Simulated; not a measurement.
# Er2SO2, revPBE: a self-consistent calculation at fixed positions

Program: an electronic-structure code (development build), plane waves with its own PAW datasets. The cell is a known structure type with other elements put in, at an estimated volume. It was generated, and needn't be a real material.

## Input

Lengths are in Å, energies in eV and positions fractional. Keys for the starting density, mixing and convergence are left out.

```yaml
crystal:
  lattice:
    - [3.789736, 0.0, 0.0]
    - [-1.894868, 3.282011, 0.0]
    - [0.0, 0.0, 6.612569]
  atoms:
    - { symbol: Er, position: [0.3333, 0.6667, 0.29] }
    - { symbol: Er, position: [0.6667, 0.3333, 0.71] }
    - { symbol: S, position: [0.0, 0.0, 0.0] }
    - { symbol: O, position: [0.3333, 0.6667, 0.64] }
    - { symbol: O, position: [0.6667, 0.3333, 0.36] }
kpoints:
  mp_grid: { grid: [6, 6, 3], shift: [0.0, 0.0, 0.5] }
magnetization:
  spin_polarized: false
scf:
  occupations: { method: gaussian, width: 0.0196 }
  lower_state_search: "off"
hamiltonian:
  pseudopotentials: { kind: paw }
  xc: revpbe
basis:
  ecutwfc: 420
```

## Result

- Free energy: -26238.5066 eV per cell, -5247.7013 eV per atom (its zero depends on the PAW datasets)
- Energy extrapolated to zero smearing: -26238.5027 eV per cell
- Valence electrons: 62
- k-points at the start of the run: 34
- Spin: not polarised

Electrons near each atom are the smooth valence density's integral over a sphere (radii in Å: Er 1.40, S 1.32, O 0.95). The spheres may overlap, only waves up to 11 Å⁻¹ are summed, and the values aren't ionic charges.

| Atom | Electrons |
|---|---|
| Er 1 | 20.10 |
| Er 2 | 20.10 |
| S 3 | 5.34 |
| O 4 | 5.70 |
| O 5 | 5.70 |

Long-wave Fourier components of the smooth valence density, as its integral over the cell times exp(-iG·r), in electrons:

| h k l | d, Å | Re | Im |
|---|---|---|---|
| 0 0 1 | 6.613 | -11.9 | 0.00 |
| 0 0 2 | 3.306 | -25.7 | 0.00 |
| 0 1 0 | 3.282 | -17.1 | 0.00 |
| 1 0 0 | 3.282 | -17.1 | 0.00 |
| 1 -1 0 | 3.282 | -17.1 | 0.00 |
| 0 1 1 | 2.940 | 27.1 | 0.00 |
| 0 1 -1 | 2.940 | -9.00 | 0.00 |
| 1 0 1 | 2.940 | -9.00 | 0.00 |
| 1 0 -1 | 2.940 | 27.1 | 0.00 |
| 1 -1 1 | 2.940 | 27.1 | 0.00 |
| 1 -1 -1 | 2.940 | -8.98 | 0.00 |
| 0 1 2 | 2.329 | 8.82 | 0.00 |
| 0 1 -2 | 2.329 | 16.3 | 0.00 |
| 1 0 2 | 2.329 | 16.3 | 0.00 |

This state isn't known to be the ground state.
